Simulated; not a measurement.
# KF4H2, PBE: a self-consistent calculation at fixed positions

Program: an electronic-structure code (development build), plane waves with its own PAW datasets. The cell is a crystal's, with a point defect. It was generated, and needn't be a real material.

## Input

Lengths are in Å, energies in eV and positions fractional. Keys for the starting density, mixing and convergence are left out.

```yaml
crystal:
  lattice:
    - [1.289131, -5.556109, 3.06222]
    - [1.344599, -1.652355, -3.274327]
    - [5.745872, 0.015729, -0.03831]
  atoms:
    - { symbol: K, position: [0.493513, 0.487728, 0.008836] }
    - { symbol: F, position: [0.295897, 0.868017, 0.251496] }
    - { symbol: F, position: [0.801703, 0.359118, 0.23594] }
    - { symbol: F, position: [0.20708, 0.620821, 0.76619] }
    - { symbol: F, position: [0.695722, 0.132869, 0.737924] }
    - { symbol: H, position: [0.247277, 0.756676, 0.490666] }
    - { symbol: H, position: [0.745925, 0.292788, 0.491399] }
kpoints:
  mp_grid: { grid: [3, 5, 4], shift: [0.5, 0.0, 0.0] }
magnetization:
  spin_polarized: false
scf:
  occupations: { method: fermi_dirac }
  lower_state_search: "off"
hamiltonian:
  pseudopotentials: { kind: paw }
  xc: pbe
basis:
  ecutwfc: 420
```

## Result

- Free energy: -4801.6331 eV per cell, -685.9476 eV per atom (its zero depends on the PAW datasets)
- Energy extrapolated to zero smearing: -4801.4799 eV per cell
- Valence electrons: 39
- k-points at the start of the run: 31
- Spin: not polarised

Electrons near each atom are the smooth valence density's integral over a sphere (radii in Å: K 1.40, F 0.96, H 0.66). The spheres may overlap, only waves up to 11 Å⁻¹ are summed, and the values aren't ionic charges.

| Atom | Electrons |
|---|---|
| K 1 | 7.88 |
| F 2 | 6.63 |
| F 3 | 6.53 |
| F 4 | 6.51 |
| F 5 | 6.60 |
| H 6 | 0.53 |
| H 7 | 0.53 |

Long-wave Fourier components of the smooth valence density, as its integral over the cell times exp(-iG·r), in electrons:

| h k l | d, Å | Re | Im |
|---|---|---|---|
| 1 0 0 | 6.347 | -7.70 | -0.53 |
| 0 0 1 | 5.284 | 6.49 | -0.51 |
| 1 0 1 | 4.513 | -6.14 | -1.04 |
| 1 0 -1 | 3.722 | -5.37 | -0.43 |
| 0 1 1 | 3.665 | -6.73 | -0.41 |
| 0 1 0 | 3.659 | -6.01 | -0.97 |
| 1 1 1 | 3.319 | -14.9 | -0.44 |
| 1 -1 0 | 3.220 | -15.9 | 0.26 |
| 2 0 0 | 3.174 | -13.9 | 0.44 |
| 1 1 0 | 3.123 | 17.2 | 0.83 |
| 1 -1 -1 | 3.046 | 14.8 | -0.17 |
| 2 0 1 | 2.988 | 17.9 | 0.48 |
| 0 0 2 | 2.642 | -14.8 | -0.95 |
| 1 0 2 | 2.626 | -1.56 | 0.74 |

This state isn't known to be the ground state.
